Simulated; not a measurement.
# Sb2Na2Ti2O, a composed functional: a self-consistent calculation at fixed positions

Program: an electronic-structure code (development build), plane waves with its own PAW datasets. The cell is strained, with displaced atoms. It was generated, and needn't be a real material.

## Input

Lengths are in Å, energies in eV and positions fractional. Keys for the starting density, mixing and convergence are left out.

```yaml
crystal:
  lattice:
    - [-0.046623, 4.157177, -0.015636]
    - [4.187401, -0.046623, 0.020155]
    - [2.030207, 2.08645, -8.271521]
  atoms:
    - { symbol: Sb, position: [0.137715, 0.138388, 0.750221] }
    - { symbol: Sb, position: [0.848668, 0.854299, 0.261738] }
    - { symbol: Na, position: [0.334293, 0.321716, 0.3498] }
    - { symbol: Na, position: [0.710017, 0.706734, 0.626603] }
    - { symbol: Ti, position: [0.524105, 0.008527, 0.989762] }
    - { symbol: Ti, position: [0.942118, 0.492107, 0.002798] }
    - { symbol: O, position: [0.511699, 0.518595, 0.998042] }
kpoints:
  mp_grid: { grid: [5, 5, 2], shift: [0.5, 0.5, 0.0] }
magnetization:
  spin_polarized: false
scf:
  occupations: { method: cold, width: 0.2121 }
  lower_state_search: "off"
hamiltonian:
  pseudopotentials: { kind: paw }
  xc: { exchange: { b88: 0.52, rpw86: 0.48 }, correlation: lda }
basis:
  ecutwfc: 420
```

## Result

- Free energy: -21816.4839 eV per cell, -3116.6406 eV per atom (its zero depends on the PAW datasets)
- Energy extrapolated to zero smearing: -21816.4897 eV per cell
- Valence electrons: 78
- k-points at the start of the run: 26
- Spin: not polarised

Electrons near each atom are the smooth valence density's integral over a sphere (radii in Å: Sb 1.40, Na 1.40, Ti 1.40, O 0.95). The spheres may overlap, only waves up to 11 Å⁻¹ are summed, and the values aren't ionic charges.

| Atom | Electrons |
|---|---|
| Sb 1 | 13.33 |
| Sb 2 | 13.31 |
| Na 3 | 8.33 |
| Na 4 | 8.31 |
| Ti 5 | 11.02 |
| Ti 6 | 11.33 |
| O 7 | 5.80 |

Long-wave Fourier components of the smooth valence density, as its integral over the cell times exp(-iG·r), in electrons:

| h k l | d, Å | Re | Im |
|---|---|---|---|
| 0 0 1 | 8.273 | 16.0 | -0.19 |
| 0 0 2 | 4.137 | -1.77 | 2.29 |
| 0 1 0 | 4.068 | 3.66 | 0.45 |
| 0 1 1 | 4.049 | 4.48 | 0.20 |
| 1 0 1 | 4.038 | 4.59 | 4.71 |
| 1 0 0 | 4.024 | 2.47 | 6.30 |
| 0 1 -1 | 3.350 | -7.46 | -3.96 |
| 1 0 2 | 3.331 | -4.67 | 3.57 |
| 0 1 2 | 3.319 | -4.38 | 2.41 |
| 1 0 -1 | 3.308 | -7.85 | 1.04 |
| 1 -1 0 | 2.983 | 21.4 | -1.65 |
| 1 1 1 | 2.917 | 20.8 | -4.08 |
| 1 -1 1 | 2.817 | -18.3 | -1.76 |
| 1 -1 -1 | 2.795 | -18.0 | -0.06 |

This state isn't known to be the ground state.
